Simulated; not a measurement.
# Sn4Rh4Nb4, a composed functional: a self-consistent calculation at fixed positions

Program: an electronic-structure code (development build), plane waves with its own PAW datasets. The cell is a known structure type with other elements put in, then strained and with its atoms displaced. It was generated, and needn't be a real material.

## Input

Lengths are in Å, energies in eV and positions fractional. Keys for the starting density, mixing and convergence are left out.

```yaml
crystal:
  lattice:
    - [6.73459, 0.004582, 0.008731]
    - [0.002868, 4.217437, -0.007146]
    - [0.009712, -0.0127, 7.492658]
  atoms:
    - { symbol: Sn, position: [0.82858, 0.236525, 0.595908] }
    - { symbol: Sn, position: [0.713586, 0.720071, 0.095933] }
    - { symbol: Sn, position: [0.291222, 0.274103, 0.889207] }
    - { symbol: Sn, position: [0.228257, 0.715167, 0.378171] }
    - { symbol: Rh, position: [0.149875, 0.264151, 0.557565] }
    - { symbol: Rh, position: [0.350061, 0.737477, 0.058786] }
    - { symbol: Rh, position: [0.627181, 0.217141, 0.957734] }
    - { symbol: Rh, position: [0.850827, 0.736377, 0.452992] }
    - { symbol: Nb, position: [0.478575, 0.208667, 0.324631] }
    - { symbol: Nb, position: [0.994795, 0.723394, 0.792347] }
    - { symbol: Nb, position: [0.004263, 0.269943, 0.219014] }
    - { symbol: Nb, position: [0.476309, 0.707881, 0.699994] }
kpoints:
  mp_grid: { grid: [3, 4, 3], shift: [0.5, 0.5, 0.0] }
magnetization:
  spin_polarized: false
scf:
  occupations: { method: fermi_dirac, width: 0.036 }
  lower_state_search: "off"
hamiltonian:
  pseudopotentials: { kind: paw }
  xc: { exchange: r2scan, correlation: pbe }
basis:
  ecutwfc: 500
```

## Result

- Free energy: -68062.2137 eV per cell, -5671.8511 eV per atom (its zero depends on the PAW datasets)
- Energy extrapolated to zero smearing: -68062.1972 eV per cell
- Valence electrons: 176
- k-points at the start of the run: 18
- Spin: not polarised

Electrons near each atom are the smooth valence density's integral over a sphere (radii in Å: Sn 1.40, Rh 1.40, Nb 1.40). The spheres may overlap, only waves up to 11 Å⁻¹ are summed, and the values aren't ionic charges.

| Atom | Electrons |
|---|---|
| Sn 1 | 13.12 |
| Sn 2 | 12.76 |
| Sn 3 | 12.93 |
| Sn 4 | 12.91 |
| Rh 5 | 16.97 |
| Rh 6 | 16.72 |
| Rh 7 | 16.72 |
| Rh 8 | 16.74 |
| Nb 9 | 11.14 |
| Nb 10 | 11.19 |
| Nb 11 | 11.17 |
| Nb 12 | 11.12 |

Long-wave Fourier components of the smooth valence density, as the integral over the cell of the density times exp(-iG·r), in electrons:

| h k l | d, Å | Re | Im |
|---|---|---|---|
| 0 0 1 | 7.493 | -2.83 | -0.72 |
| 1 0 0 | 6.735 | 0.15 | -5.83 |
| 1 0 1 | 5.015 | -31.0 | 2.31 |
| 1 0 -1 | 5.002 | -31.1 | -1.21 |
| 0 1 0 | 4.217 | -8.28 | -0.09 |
| 0 0 2 | 3.746 | 22.5 | 0.57 |
| 0 1 -1 | 3.680 | -7.50 | 4.16 |
| 0 1 1 | 3.670 | 9.51 | 1.48 |
| 1 1 0 | 3.577 | -6.19 | 3.35 |
| 1 -1 0 | 3.572 | -1.72 | 6.70 |
| 2 0 0 | 3.367 | -10.9 | 9.39 |
| 1 0 2 | 3.277 | 6.75 | 2.51 |
| 1 0 -2 | 3.270 | -14.3 | 10.3 |
| 1 -1 1 | 3.230 | -9.20 | 1.86 |

This state isn't known to be the ground state.
